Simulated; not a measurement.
# TmSe, a composed functional: a self-consistent calculation at fixed positions

Program: an electronic-structure code (development build), plane waves with its own PAW datasets. The cell is a known structure type with other elements put in, at an estimated volume. It was generated, and needn't be a real material.

## Input

Lengths are in Å, energies in eV and positions fractional. Keys for the starting density, mixing and convergence are left out.

```yaml
crystal:
  lattice:
    - [0.0, 2.81314, 2.81314]
    - [2.81314, 0.0, 2.81314]
    - [2.81314, 2.81314, 0.0]
  atoms:
    - { symbol: Tm, position: [0.5, 0.5, 0.5] }
    - { symbol: Se, position: [0.0, 0.0, 0.0] }
kpoints:
  mp_grid: { grid: [6, 6, 6], shift: [0.0, 0.0, 0.0] }
magnetization:
  spin_polarized: false
scf:
  occupations: { method: fermi_dirac }
  lower_state_search: "off"
hamiltonian:
  pseudopotentials: { kind: paw }
  xc: { exchange: { b88: 0.47, slater: 0.53 }, correlation: pbe }
basis:
  ecutwfc: 420
```

## Result

- Free energy: -18175.6204 eV per cell, -9087.8102 eV per atom (its zero depends on the PAW datasets)
- Energy extrapolated to zero smearing: -18175.4488 eV per cell
- Valence electrons: 39
- k-points at the start of the run: 16
- Spin: not polarised

Electrons near each atom are the smooth valence density's integral over a sphere (radii in Å: Tm 1.40, Se 1.40). The spheres may overlap, only waves up to 11 Å⁻¹ are summed, and the values aren't ionic charges.

| Atom | Electrons |
|---|---|
| Tm 1 | 20.94 |
| Se 2 | 15.21 |

Long-wave Fourier components of the smooth valence density, as its integral over the cell times exp(-iG·r), in electrons:

| h k l | d, Å | Re | Im |
|---|---|---|---|
| 0 0 1 | 3.248 | -5.03 | 0.00 |
| 0 1 0 | 3.248 | -5.03 | 0.00 |
| 1 0 0 | 3.248 | -5.03 | 0.00 |
| 1 1 1 | 3.248 | -5.03 | 0.00 |
| 0 1 1 | 2.813 | 25.6 | 0.00 |
| 1 0 1 | 2.813 | 25.6 | 0.00 |
| 1 1 0 | 2.813 | 25.6 | 0.00 |
| 1 2 1 | 1.989 | 19.3 | 0.00 |
| 2 1 1 | 1.989 | 19.3 | 0.00 |
| 0 1 -1 | 1.989 | 19.3 | 0.00 |
| 1 0 -1 | 1.989 | 19.3 | 0.00 |
| 1 1 2 | 1.989 | 19.3 | 0.00 |
| 1 -1 0 | 1.989 | 19.3 | 0.00 |
| 0 1 2 | 1.696 | -3.23 | 0.00 |

This state isn't known to be the ground state.
